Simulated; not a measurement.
# InNEu3, a composed functional: a self-consistent calculation at fixed positions

Program: an electronic-structure code (development build), plane waves with its own PAW datasets. The cell is a known structure type with other elements put in, at an estimated volume. It was generated, and needn't be a real material.

## Input

Lengths are in Å, energies in eV and positions fractional. Keys for the starting density, mixing and convergence are left out.

```yaml
crystal:
  lattice:
    - [5.014726, 0.0, 0.0]
    - [0.0, 5.014726, 0.0]
    - [0.0, 0.0, 5.014726]
  atoms:
    - { symbol: In, position: [0.0, 0.0, 0.0] }
    - { symbol: "N", position: [0.5, 0.5, 0.5] }
    - { symbol: Eu, position: [0.5, 0.5, 0.0], spin: 7.0 }
    - { symbol: Eu, position: [0.0, 0.5, 0.5], spin: 7.0 }
    - { symbol: Eu, position: [0.5, 0.0, 0.5], spin: 7.0 }
kpoints:
  mp_grid: { grid: [4, 4, 4], shift: [0, 0, 0] }
magnetization:
  spin_polarized: true
scf:
  occupations: { method: fermi_dirac }
hamiltonian:
  pseudopotentials: { kind: paw }
  xc: { preset: r2scan0, exx: 0.332 }
basis:
  ecutwfc: 500
```

## Result

- Free energy: -32330.5453 eV per cell, -6466.1091 eV per atom (its zero depends on the PAW datasets)
- Energy extrapolated to zero smearing: -32330.5299 eV per cell
- Valence electrons: 69
- k-points at the start of the run: 10
- Spin: collinear
- Total spin moment of the cell: about 22.6 μB

Electrons near each atom are the smooth valence density's integral over a sphere (radii in Å: In 1.40, N 1.02, Eu 1.40). The spheres may overlap, only waves up to 11 Å⁻¹ are summed, and the values aren't ionic charges. The spin moments are the program's own, from other spheres that don't overlap.

| Atom | Electrons | Spin moment, μB |
|---|---|---|
| In 1 | 11.51 | 0.51 |
| N 2 | 4.85 | -0.28 |
| Eu 3 | 14.95 | 6.84 |
| Eu 4 | 14.95 | 6.84 |
| Eu 5 | 14.95 | 6.84 |

Long-wave Fourier components of the smooth valence density, as the integral over the cell of the density times exp(-iG·r), in electrons:

| h k l | d, Å | Re | Im |
|---|---|---|---|
| 0 0 1 | 5.015 | -7.63 | 0.00 |
| 0 1 0 | 5.015 | -7.63 | 0.00 |
| 1 0 0 | 5.015 | -7.63 | 0.00 |
| 0 1 1 | 3.546 | 1.64 | 0.00 |
| 0 1 -1 | 3.546 | 1.64 | 0.00 |
| 1 0 1 | 3.546 | 1.64 | 0.00 |
| 1 0 -1 | 3.546 | 1.64 | 0.00 |
| 1 1 0 | 3.546 | 1.64 | 0.00 |
| 1 -1 0 | 3.546 | 1.64 | 0.00 |
| 1 1 1 | 2.895 | 32.4 | 0.00 |
| 1 1 -1 | 2.895 | 32.4 | 0.00 |
| 1 -1 1 | 2.895 | 32.4 | 0.00 |
| 1 -1 -1 | 2.895 | 32.4 | 0.00 |
| 0 0 2 | 2.507 | 34.0 | 0.00 |

This state isn't known to be the ground state.
